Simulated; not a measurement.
# O6Ti2Ni2, PBE +U: a self-consistent calculation at fixed positions

Program: an electronic-structure code (development build), plane waves with its own PAW datasets. The cell is strained, with displaced atoms. It was generated, and needn't be a real material.

## Input

Lengths are in Å, energies in eV and positions fractional. Keys for the starting density, mixing and convergence are left out.

```yaml
crystal:
  lattice:
    - [2.309686, -4.640454, -0.037849]
    - [0.06726, 2.952052, -4.231736]
    - [3.199068, 4.699984, -0.009514]
  atoms:
    - { symbol: O, position: [0.539648, 0.780995, 0.68076], spin: 0.0 }
    - { symbol: O, position: [0.235657, 0.06417, 0.693115], spin: 0.0 }
    - { symbol: O, position: [0.905655, 0.466673, 0.653955], spin: 0.0 }
    - { symbol: O, position: [0.482398, 0.215104, 0.343462], spin: 0.0 }
    - { symbol: O, position: [0.782989, 0.932353, 0.312281], spin: 0.0 }
    - { symbol: O, position: [0.077964, 0.526222, 0.339649], spin: 0.0 }
    - { symbol: Ti, position: [0.136428, 0.844569, 0.422422], spin: 1.0 }
    - { symbol: Ti, position: [0.845619, 0.141283, 0.578605], spin: -1.0 }
    - { symbol: Ni, position: [0.33992, 0.628521, 0.055549], spin: 2.0 }
    - { symbol: Ni, position: [0.650074, 0.341583, 0.943405], spin: -2.0 }
kpoints:
  mp_grid: { grid: [4, 4, 4], shift: [0.5, 0.5, 0.0] }
magnetization:
  spin_polarized: true
scf:
  occupations: { method: fermi_dirac }
hamiltonian:
  pseudopotentials: { kind: paw }
  xc: pbe
  hubbard:
    projectors: all-electron-ortho-atomic
    sites:
      - { species: Ni, l: d, u_eff: 5.39 }
      - { species: Ti, l: d, u_eff: 2.31 }
basis:
  ecutwfc: 420
```

## Result

- Free energy: -20078.4406 eV per cell, -2007.8441 eV per atom (its zero depends on the PAW datasets)
- Energy extrapolated to zero smearing: -20078.4406 eV per cell
- Valence electrons: 96
- k-points at the start of the run: 32
- Spin: collinear
- Total spin moment of the cell: about 0.0 μB

Electrons near each atom are the smooth valence density's integral over a sphere (radii in Å: O 0.95, Ti 1.40, Ni 1.38). The spheres may overlap, only waves up to 11 Å⁻¹ are summed, and the values aren't ionic charges. The spin moments are the program's own, from other spheres that don't overlap.

| Atom | Electrons | Spin moment, μB |
|---|---|---|
| O 1 | 5.78 | 0.00 |
| O 2 | 5.69 | 0.00 |
| O 3 | 5.80 | 0.00 |
| O 4 | 5.81 | 0.00 |
| O 5 | 5.73 | 0.01 |
| O 6 | 5.79 | 0.01 |
| Ti 7 | 12.63 | -0.01 |
| Ti 8 | 12.83 | 0.00 |
| Ni 9 | 16.86 | 1.70 |
| Ni 10 | 16.93 | -1.69 |

Long-wave Fourier components of the smooth valence density, as the integral over the cell of the density times exp(-iG·r), in electrons:

| h k l | d, Å | Re | Im |
|---|---|---|---|
| 0 0 1 | 4.708 | -2.42 | 0.52 |
| 1 -1 -1 | 4.319 | -4.96 | 1.91 |
| 0 1 0 | 4.242 | -6.79 | -1.38 |
| 1 0 0 | 4.241 | -6.12 | 1.16 |
| 1 0 -1 | 3.837 | -13.8 | 0.10 |
| 0 1 1 | 3.799 | -13.8 | -0.05 |
| 1 -1 0 | 3.710 | -17.6 | -0.14 |
| 1 -1 -2 | 2.831 | -34.8 | 0.67 |
| 0 1 -1 | 2.752 | -30.3 | -2.15 |
| 1 0 1 | 2.737 | -30.5 | -2.86 |
| 2 -1 -1 | 2.590 | 25.8 | 0.70 |
| 1 1 0 | 2.585 | 25.9 | 4.23 |
| 1 -2 -1 | 2.579 | 24.8 | -3.80 |
| 1 0 -2 | 2.422 | -0.45 | -0.13 |

This state isn't known to be the ground state.
